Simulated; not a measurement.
# Ir2Cr4, PBE: a self-consistent calculation at fixed positions

Program: an electronic-structure code (development build), plane waves with its own PAW datasets. The cell is a known structure type with other elements put in, then strained and with its atoms displaced. It was generated, and needn't be a real material.

## Input

Lengths are in Å, energies in eV and positions fractional. Keys for the starting density, mixing and convergence are left out.

```yaml
crystal:
  lattice:
    - [-0.017672, 4.077411, 4.169129]
    - [4.182275, -0.024505, 4.175962]
    - [4.189103, 4.091071, -0.031332]
  atoms:
    - { symbol: Ir, position: [0.990925, 0.995261, 0.978414] }
    - { symbol: Ir, position: [0.233615, 0.322657, 0.225435] }
    - { symbol: Cr, position: [0.663897, 0.619647, 0.588241] }
    - { symbol: Cr, position: [0.106904, 0.63741, 0.615233] }
    - { symbol: Cr, position: [0.627118, 0.655395, 0.125006] }
    - { symbol: Cr, position: [0.611902, 0.157218, 0.617844] }
kpoints:
  mp_grid: { grid: [4, 4, 4], shift: [0.0, 0.0, 0.5] }
magnetization:
  spin_polarized: false
scf:
  occupations: { method: fermi_dirac }
  lower_state_search: "off"
hamiltonian:
  pseudopotentials: { kind: paw }
  xc: pbe
basis:
  ecutwfc: 420
```

## Result

- Free energy: -37366.7129 eV per cell, -6227.7855 eV per atom (its zero depends on the PAW datasets)
- Energy extrapolated to zero smearing: -37366.4683 eV per cell
- Valence electrons: 90
- k-points at the start of the run: 32
- Spin: not polarised

Electrons near each atom are the smooth valence density's integral over a sphere (radii in Å: Ir 1.40, Cr 1.40). The spheres may overlap, only waves up to 11 Å⁻¹ are summed, and the values aren't ionic charges.

| Atom | Electrons |
|---|---|
| Ir 1 | 15.25 |
| Ir 2 | 15.26 |
| Cr 3 | 12.76 |
| Cr 4 | 12.72 |
| Cr 5 | 12.72 |
| Cr 6 | 12.70 |

Long-wave Fourier components of the smooth valence density, as its integral over the cell times exp(-iG·r), in electrons:

| h k l | d, Å | Re | Im |
|---|---|---|---|
| 0 0 1 | 4.822 | -3.47 | 1.87 |
| 0 1 0 | 4.812 | -8.67 | 4.95 |
| 1 0 0 | 4.801 | 1.11 | 5.92 |
| 1 1 1 | 4.774 | -1.98 | 1.75 |
| 0 1 1 | 4.194 | 7.04 | 5.96 |
| 1 1 0 | 4.188 | -2.92 | 5.91 |
| 1 0 1 | 4.096 | -0.33 | -0.87 |
| 1 0 -1 | 2.972 | 18.6 | -5.57 |
| 1 2 1 | 2.955 | 16.9 | -4.82 |
| 0 1 -1 | 2.942 | 17.9 | -5.69 |
| 1 -1 0 | 2.934 | 18.0 | 0.15 |
| 1 1 2 | 2.927 | 19.1 | 3.70 |
| 2 1 1 | 2.915 | 19.0 | -0.12 |
| 1 1 -1 | 2.531 | 16.3 | -19.1 |

This state isn't known to be the ground state.
